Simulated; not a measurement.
# Sb4Ni4Sm2, r2SCAN: a self-consistent calculation at fixed positions

Program: an electronic-structure code (development build), plane waves with its own PAW datasets. The cell matches entry 1538978 of the Crystallography Open Database, at 0.964 times its volume per atom.

## Input

Lengths are in Å, energies in eV and positions fractional. Keys for the starting density, mixing and convergence are left out.

```yaml
crystal:
  lattice:
    - [0.0, 0.0, 9.68883767]
    - [-4.20923097, 4.20923097, 0.0]
    - [2.10461548, 2.10461548, -4.84441883]
  atoms:
    - { symbol: Sb, position: [0.375, 0.0, 0.0] }
    - { symbol: Sb, position: [0.875, 0.5, 0.0] }
    - { symbol: Sb, position: [0.125, 0.5, 0.0] }
    - { symbol: Sb, position: [0.625, 0.0, 0.0] }
    - { symbol: Ni, position: [0.0, 0.75, 0.5], spin: 2.0 }
    - { symbol: Ni, position: [0.5, 0.25, 0.5], spin: -2.0 }
    - { symbol: Ni, position: [0.0, 0.25, 0.5], spin: 2.0 }
    - { symbol: Ni, position: [0.5, 0.75, 0.5], spin: -2.0 }
    - { symbol: Sm, position: [0.0, 0.0, 0.0], spin: 5.0 }
    - { symbol: Sm, position: [0.5, 0.5, 0.0], spin: -5.0 }
kpoints:
  mp_grid: { grid: [4, 3, 6], shift: [0.0, 0.5, 0.5] }
magnetization:
  spin_polarized: true
scf:
  occupations: { method: fermi_dirac }
hamiltonian:
  pseudopotentials: { kind: paw }
  xc: r2scan
basis:
  ecutwfc: 500
```

## Result

- Free energy: -65897.3804 eV per cell, -6589.7380 eV per atom (its zero depends on the PAW datasets)
- Energy extrapolated to zero smearing: -65897.2658 eV per cell
- Valence electrons: 164
- k-points at the start of the run: 36 (the crystal's symmetry wasn't imposed)
- Spin: collinear
- Total spin moment of the cell: about 0.0 μB

Electrons near each atom are the smooth valence density's integral over a sphere (radii in Å: Sb 1.40, Ni 1.38, Sm 1.40). The spheres may overlap, only waves up to 11 Å⁻¹ are summed, and the values aren't ionic charges. The spin moments are the program's own, from other spheres that don't overlap.

| Atom | Electrons | Spin moment, μB |
|---|---|---|
| Sb 1 | 13.77 | 0.00 |
| Sb 2 | 13.77 | 0.00 |
| Sb 3 | 13.77 | 0.00 |
| Sb 4 | 13.77 | 0.00 |
| Ni 5 | 18.12 | 0.00 |
| Ni 6 | 18.12 | 0.00 |
| Ni 7 | 18.12 | 0.00 |
| Ni 8 | 18.12 | 0.00 |
| Sm 9 | 13.83 | 5.56 |
| Sm 10 | 13.83 | -5.56 |

Long-wave Fourier components of the smooth valence density, as its integral over the cell times exp(-iG·r), in electrons:

| h k l | d, Å | Re | Im |
|---|---|---|---|
| 2 0 -1 | 4.844 | -39.9 | 0.00 |
| 1 1 0 | 3.861 | -8.63 | 0.00 |
| 1 -1 0 | 3.861 | -8.63 | 0.00 |
| 1 -1 -1 | 3.861 | -8.63 | 0.00 |
| 1 1 -1 | 3.861 | -8.63 | 0.00 |
| 0 2 0 | 2.976 | -2.06 | 0.00 |
| 0 0 1 | 2.976 | -2.07 | 0.00 |
| 3 1 -1 | 2.562 | 36.5 | 0.00 |
| 3 -1 -1 | 2.562 | 36.5 | 0.00 |
| 3 -1 -2 | 2.562 | 36.5 | 0.00 |
| 3 1 -2 | 2.562 | 36.5 | 0.00 |
| 2 -2 -1 | 2.536 | 64.5 | 0.00 |
| 2 2 -1 | 2.536 | 64.5 | 0.00 |
| 2 0 0 | 2.536 | 64.5 | 0.00 |

This state isn't known to be the ground state. An open f shell has many self-consistent states, and a run often ends in a higher one.
